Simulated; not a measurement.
# SGa2Li, a composed functional: a self-consistent calculation at fixed positions

Program: an electronic-structure code (development build), plane waves with its own PAW datasets. The system is an isolated atom, molecule or cluster in a periodic box.

## Input

Lengths are in Å, energies in eV and positions fractional. Keys for the starting density, mixing and convergence are left out.

```yaml
crystal:
  lattice:
    - [16.173763, 0.0, 0.0]
    - [0.0, 16.173763, 0.0]
    - [0.0, 0.0, 16.173763]
  atoms:
    - { symbol: S, position: [0.5, 0.5, 0.5] }
    - { symbol: Ga, position: [0.497321982, 0.503415926, 0.363455621] }
    - { symbol: Li, position: [0.366526041, 0.501590979, 0.547259651] }
    - { symbol: Ga, position: [0.553987286, 0.38558988, 0.549078757] }
kpoints:
  mp_grid: { grid: [1, 1, 1], shift: [0, 0, 0] }
magnetization:
  spin_polarized: false
scf:
  occupations: { method: fermi_dirac }
hamiltonian:
  pseudopotentials: { kind: paw }
  xc: { preset: r2scan0, exx: 0.385 }
total_charge: 1
basis:
  ecutwfc: 500
```

## Result

- Free energy: -8682.2091 eV per cell, -2170.5523 eV per atom (its zero depends on the PAW datasets)
- Valence electrons: 34
- k-points at the start of the run: 1
- Spin: not polarised

Electrons near each atom are the smooth valence density's integral over a sphere (radii in Å: S 1.32, Ga 1.40, Li 1.40). The spheres may overlap, only waves up to 11 Å⁻¹ are summed, and the values aren't ionic charges.

| Atom | Electrons |
|---|---|
| S 1 | 5.54 |
| Ga 2 | 11.73 |
| Li 3 | 2.36 |
| Ga 4 | 11.75 |

Long-wave Fourier components of the smooth valence density, as its integral over the cell times exp(-iG·r), in electrons:

| h k l | d, Å | Re | Im |
|---|---|---|---|
| 0 0 1 | 16.174 | -28.4 | -5.00 |
| 0 1 0 | 16.174 | -30.3 | -7.97 |
| 1 0 0 | 16.174 | -32.0 | 2.27 |
| 0 1 1 | 11.437 | 27.6 | 13.4 |
| 0 1 -1 | 11.437 | 22.2 | 1.68 |
| 1 0 1 | 11.437 | 25.6 | 3.16 |
| 1 0 -1 | 11.437 | 27.5 | -7.51 |
| 1 1 0 | 11.437 | 31.3 | 6.21 |
| 1 -1 0 | 11.437 | 25.8 | -8.59 |
| 1 1 1 | 9.338 | -27.8 | -11.2 |
| 1 1 -1 | 9.338 | -24.1 | -0.54 |
| 1 -1 1 | 9.338 | -17.7 | 1.21 |
| 1 -1 -1 | 9.338 | -23.9 | 15.2 |
| 0 0 2 | 8.087 | 15.5 | 3.58 |

This state isn't known to be the ground state.
